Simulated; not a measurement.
# Ta2O5Ag2, PBE: a self-consistent calculation at fixed positions

Program: an electronic-structure code (development build), plane waves with its own PAW datasets. The cell is a crystal's, with a point defect. It was generated, and needn't be a real material.

## Input

Lengths are in Å, energies in eV and positions fractional. Keys for the starting density, mixing and convergence are left out.

```yaml
crystal:
  lattice:
    - [5.625441, 0.037892, 0.036591]
    - [-2.779905, 4.737282, -0.049115]
    - [0.008385, -3.200248, 4.661739]
  atoms:
    - { symbol: Ta, position: [0.999169, 0.015317, 0.981668] }
    - { symbol: Ta, position: [0.493314, 0.026406, 0.524066] }
    - { symbol: O, position: [0.812091, 0.509257, 0.76179] }
    - { symbol: O, position: [0.67505, 0.912071, 0.725601] }
    - { symbol: O, position: [0.720584, 0.941366, 0.210309] }
    - { symbol: O, position: [0.213247, 0.500889, 0.241599] }
    - { symbol: O, position: [0.306076, 0.087348, 0.226407] }
    - { symbol: Ag, position: [0.273266, 0.520149, 0.741617] }
    - { symbol: Ag, position: [0.762858, 0.518728, 0.270815] }
kpoints:
  mp_grid: { grid: [4, 5, 4], shift: [0.5, 0.0, 0.0] }
magnetization:
  spin_polarized: false
scf:
  occupations: { method: fermi_dirac }
hamiltonian:
  pseudopotentials: { kind: paw }
  xc: pbe
total_charge: 1
basis:
  ecutwfc: 420
```

## Result

- Free energy: -37896.1105 eV per cell, -4210.6789 eV per atom (its zero depends on the PAW datasets)
- Energy extrapolated to zero smearing: -37896.0805 eV per cell
- Valence electrons: 93
- k-points at the start of the run: 40
- Spin: not polarised

Electrons near each atom are the smooth valence density's integral over a sphere (radii in Å: Ta 1.40, O 0.95, Ag 1.40). The spheres may overlap, only waves up to 11 Å⁻¹ are summed, and the values aren't ionic charges.

| Atom | Electrons |
|---|---|
| Ta 1 | 11.61 |
| Ta 2 | 11.09 |
| O 3 | 5.72 |
| O 4 | 5.72 |
| O 5 | 5.59 |
| O 6 | 5.71 |
| O 7 | 5.64 |
| Ag 8 | 17.78 |
| Ag 9 | 17.75 |

Long-wave Fourier components of the smooth valence density, as its integral over the cell times exp(-iG·r), in electrons:

| h k l | d, Å | Re | Im |
|---|---|---|---|
| 0 0 1 | 4.641 | -0.84 | -2.77 |
| 1 0 0 | 4.604 | -2.95 | 4.55 |
| 1 -1 0 | 4.524 | 0.56 | 4.57 |
| 0 1 -1 | 4.518 | 7.25 | 2.54 |
| 1 -1 1 | 3.992 | -8.54 | 0.83 |
| 1 0 -1 | 3.982 | 1.07 | 1.66 |
| 0 1 0 | 3.903 | -9.87 | 3.60 |
| 1 0 1 | 2.838 | 23.9 | -2.80 |
| 0 1 -2 | 2.826 | 32.6 | 0.57 |
| 2 -1 0 | 2.812 | 30.1 | -2.37 |
| 1 -1 -1 | 2.797 | 31.3 | 4.43 |
| 1 1 -1 | 2.778 | 27.4 | -6.56 |
| 1 -2 1 | 2.746 | 24.2 | 2.81 |
| 1 -1 2 | 2.429 | 6.21 | -2.34 |

This state isn't known to be the ground state.
